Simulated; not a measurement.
# Sr2InMnO6, a composed functional +U: a self-consistent calculation at fixed positions

Program: an electronic-structure code (development build), plane waves with its own PAW datasets. The cell is a known structure type with other elements put in, then strained and with its atoms displaced. It was generated, and needn't be a real material.

## Input

Lengths are in Å, energies in eV and positions fractional. Keys for the starting density, mixing and convergence are left out.

```yaml
crystal:
  lattice:
    - [0.002576, 5.59069, -0.002627]
    - [5.582986, 0.002576, 0.000688]
    - [2.79228, 2.798544, -4.065004]
  atoms:
    - { symbol: Sr, position: [0.259849, 0.755499, 0.488053] }
    - { symbol: Sr, position: [0.74383, 0.250333, 0.48883] }
    - { symbol: In, position: [0.006143, 0.028426, 0.970902] }
    - { symbol: Mn, position: [0.4716, 0.473052, 0.027346] }
    - { symbol: O, position: [0.779253, 0.794927, 0.4358] }
    - { symbol: O, position: [0.257047, 0.221694, 0.526222] }
    - { symbol: O, position: [0.237206, 0.297702, 0.951875] }
    - { symbol: O, position: [0.266334, 0.785094, 0.940744] }
    - { symbol: O, position: [0.765997, 0.771801, 0.949352] }
    - { symbol: O, position: [0.797843, 0.245181, 0.981686] }
kpoints:
  mp_grid: { grid: [4, 4, 5], shift: [0.5, 0.0, 0.5] }
magnetization:
  spin_polarized: false
scf:
  occupations: { method: fermi_dirac }
  lower_state_search: "off"
hamiltonian:
  pseudopotentials: { kind: paw }
  xc:
    exchange: { pbe: { weight: 1.0, kappa: 1.281, mu: 0.2379 } }
    correlation: pbe
  hubbard: { projectors: atomic, sites: [{ species: Mn, l: d, u_eff: 3.89 }] }
basis:
  ecutwfc: 420
```

## Result

- Free energy: -20065.9563 eV per cell, -2006.5956 eV per atom (its zero depends on the PAW datasets)
- Energy extrapolated to zero smearing: -20065.8638 eV per cell
- Valence electrons: 84
- k-points at the start of the run: 40
- Spin: not polarised

Electrons near each atom are the smooth valence density's integral over a sphere (radii in Å: Sr 1.40, In 1.40, Mn 1.40, O 0.95). The spheres may overlap, only waves up to 11 Å⁻¹ are summed, and the values aren't ionic charges.

| Atom | Electrons |
|---|---|
| Sr 1 | 8.04 |
| Sr 2 | 8.03 |
| In 3 | 13.72 |
| Mn 4 | 14.53 |
| O 5 | 5.67 |
| O 6 | 5.77 |
| O 7 | 5.73 |
| O 8 | 5.65 |
| O 9 | 5.63 |
| O 10 | 5.86 |

Eigenvalues of the Hubbard occupation matrices (for one spin):

- Mn 4 3d: 0.29 0.36 0.53 0.80 0.96

Long-wave Fourier components of the smooth valence density, as its integral over the cell times exp(-iG·r), in electrons:

| h k l | d, Å | Re | Im |
|---|---|---|---|
| 1 0 1 | 4.608 | 3.62 | 1.74 |
| 1 0 0 | 4.604 | -0.28 | -2.81 |
| 0 1 0 | 4.603 | 0.67 | -3.82 |
| 0 1 1 | 4.601 | -3.17 | -0.01 |
| 0 0 1 | 4.064 | 18.3 | 3.24 |
| 1 1 1 | 3.952 | 18.8 | -0.67 |
| 1 -1 0 | 3.949 | 18.6 | 3.84 |
| 1 1 2 | 2.834 | 17.4 | -0.27 |
| 1 -1 1 | 2.833 | 16.6 | 4.00 |
| 1 1 0 | 2.833 | 16.5 | 2.44 |
| 1 -1 -1 | 2.831 | 17.3 | 4.62 |
| 2 0 1 | 2.795 | 17.4 | 0.93 |
| 0 2 1 | 2.792 | 16.5 | 1.47 |
| 1 0 2 | 2.439 | -3.89 | 4.04 |

This state isn't known to be the ground state.
